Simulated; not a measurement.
# MnO2H2, LC-ωPBE: a self-consistent calculation at fixed positions

Program: an electronic-structure code (development build), plane waves with its own PAW datasets. The cell is strained, with displaced atoms. It was generated, and needn't be a real material.

## Input

Lengths are in Å, energies in eV and positions fractional. Keys for the starting density, mixing and convergence are left out.

```yaml
crystal:
  lattice:
    - [1.557547, 2.751549, 0.052401]
    - [-1.61956, 2.787353, 0.028871]
    - [0.032435, 0.064681, 4.40789]
  atoms:
    - { symbol: Mn, position: [0.00599, 0.995899, 0.004631], spin: 4.5 }
    - { symbol: O, position: [0.329796, 0.336374, 0.22427], spin: 0.0 }
    - { symbol: O, position: [0.663106, 0.661843, 0.775621], spin: 0.0 }
    - { symbol: H, position: [0.330076, 0.335452, 0.446967], spin: 0.0 }
    - { symbol: H, position: [0.661409, 0.67128, 0.554934], spin: 0.0 }
kpoints:
  mp_grid: { grid: [7, 6, 4], shift: [0, 0, 0] }
magnetization:
  spin_polarized: true
scf:
  occupations: { method: fermi_dirac }
hamiltonian:
  pseudopotentials: { kind: paw }
  xc: lc_wpbe
basis:
  ecutwfc: 420
```

## Result

- Free energy: -5069.2665 eV per cell, -1013.8533 eV per atom (its zero depends on the PAW datasets)
- Energy extrapolated to zero smearing: -5069.2665 eV per cell
- Valence electrons: 29
- k-points at the start of the run: 86
- Spin: collinear
- Total spin moment of the cell: about 5.0 μB

Electrons near each atom are the smooth valence density's integral over a sphere (radii in Å: Mn 1.40, O 0.95, H 0.66). The spheres may overlap, only waves up to 11 Å⁻¹ are summed, and the values aren't ionic charges. The spin moments are the program's own, from other spheres that don't overlap.

| Atom | Electrons | Spin moment, μB |
|---|---|---|
| Mn 1 | 14.56 | 4.11 |
| O 2 | 5.94 | 0.05 |
| O 3 | 5.94 | 0.04 |
| H 4 | 1.02 | 0.01 |
| H 5 | 1.05 | 0.01 |

Long-wave Fourier components of the smooth valence density, as its integral over the cell times exp(-iG·r), in electrons:

| h k l | d, Å | Re | Im |
|---|---|---|---|
| 0 0 1 | 4.406 | 12.7 | -0.34 |
| 0 1 0 | 2.783 | 4.93 | 0.24 |
| 1 1 0 | 2.768 | 5.29 | -0.24 |
| 1 0 0 | 2.728 | 5.06 | -0.47 |
| 1 1 1 | 2.376 | 15.5 | -0.19 |
| 0 1 1 | 2.354 | 2.03 | -0.07 |
| 0 1 -1 | 2.351 | 15.1 | 0.51 |
| 1 0 1 | 2.349 | 1.96 | -0.75 |
| 1 1 -1 | 2.313 | 1.91 | -0.04 |
| 1 0 -1 | 2.291 | 14.9 | 0.07 |
| 0 0 2 | 2.203 | 2.18 | -0.50 |
| 1 1 2 | 1.749 | 9.70 | -0.36 |
| 1 0 2 | 1.738 | 7.65 | -0.60 |
| 0 1 2 | 1.728 | 7.75 | -0.21 |

This state isn't known to be the ground state.
